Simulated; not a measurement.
# Sn4Bi2, ωPBEh: a self-consistent calculation at fixed positions

Program: an electronic-structure code (development build), plane waves with its own PAW datasets. The cell is a known structure type with other elements put in, then strained and with its atoms displaced. It was generated, and needn't be a real material.

## Input

Lengths are in Å, energies in eV and positions fractional. Keys for the starting density, mixing and convergence are left out.

```yaml
crystal:
  lattice:
    - [0.077242, 4.513644, 0.010057]
    - [4.547056, 0.077242, 1.1e-05]
    - [2.312131, 2.278503, -7.448758]
  atoms:
    - { symbol: Sn, position: [0.401851, 0.41982, 0.167485] }
    - { symbol: Sn, position: [0.17307, 0.654361, 0.687574] }
    - { symbol: Sn, position: [0.345206, 0.802578, 0.341132] }
    - { symbol: Sn, position: [0.597828, 0.551188, 0.829516] }
    - { symbol: Bi, position: [0.011695, 0.984064, 0.013262] }
    - { symbol: Bi, position: [0.717141, 0.274312, 0.515943] }
kpoints:
  mp_grid: { grid: [3, 3, 1], shift: [0, 0, 0] }
magnetization:
  spin_polarized: false
scf:
  occupations: { method: fermi_dirac }
hamiltonian:
  pseudopotentials: { kind: paw }
  xc: wpbeh
basis:
  ecutwfc: 420
```

## Result

The hybrid ran on the mesh above. Its free energy and density were then corrected to a 4×4×3 mesh, by adding the change that a PBE run showed between the two meshes.

- Free energy: -48871.3487 eV per cell, -8145.2248 eV per atom (its zero depends on the PAW datasets)
- Valence electrons: 86
- k-points at the start of the run: 5
- Spin: not polarised

Electrons near each atom are the smooth valence density's integral over a sphere (radii in Å: Sn 1.40, Bi 1.40). The spheres may overlap, only waves up to 11 Å⁻¹ are summed, and the values aren't ionic charges.

| Atom | Electrons |
|---|---|
| Sn 1 | 12.52 |
| Sn 2 | 12.60 |
| Sn 3 | 12.50 |
| Sn 4 | 12.64 |
| Bi 5 | 12.81 |
| Bi 6 | 12.83 |

Long-wave Fourier components of the smooth valence density, as its integral over the cell times exp(-iG·r), in electrons:

| h k l | d, Å | Re | Im |
|---|---|---|---|
| 0 0 1 | 7.454 | 0.66 | 1.38 |
| 0 1 1 | 4.348 | -2.42 | -8.08 |
| 0 1 0 | 4.347 | -12.6 | 7.26 |
| 1 0 0 | 4.324 | -9.59 | -8.19 |
| 1 0 1 | 4.313 | -4.51 | 5.11 |
| 0 0 2 | 3.727 | -1.88 | -1.73 |
| 0 1 2 | 3.354 | 8.08 | -11.1 |
| 0 1 -1 | 3.354 | 7.50 | 9.97 |
| 1 0 -1 | 3.348 | 13.4 | -9.36 |
| 1 0 2 | 3.333 | 7.60 | 7.77 |
| 1 1 1 | 3.258 | -0.04 | 1.90 |
| 1 -1 0 | 3.149 | 0.35 | -2.59 |
| 1 1 0 | 2.989 | 32.6 | 2.07 |
| 1 1 2 | 2.982 | 29.1 | -2.05 |

This state isn't known to be the ground state.
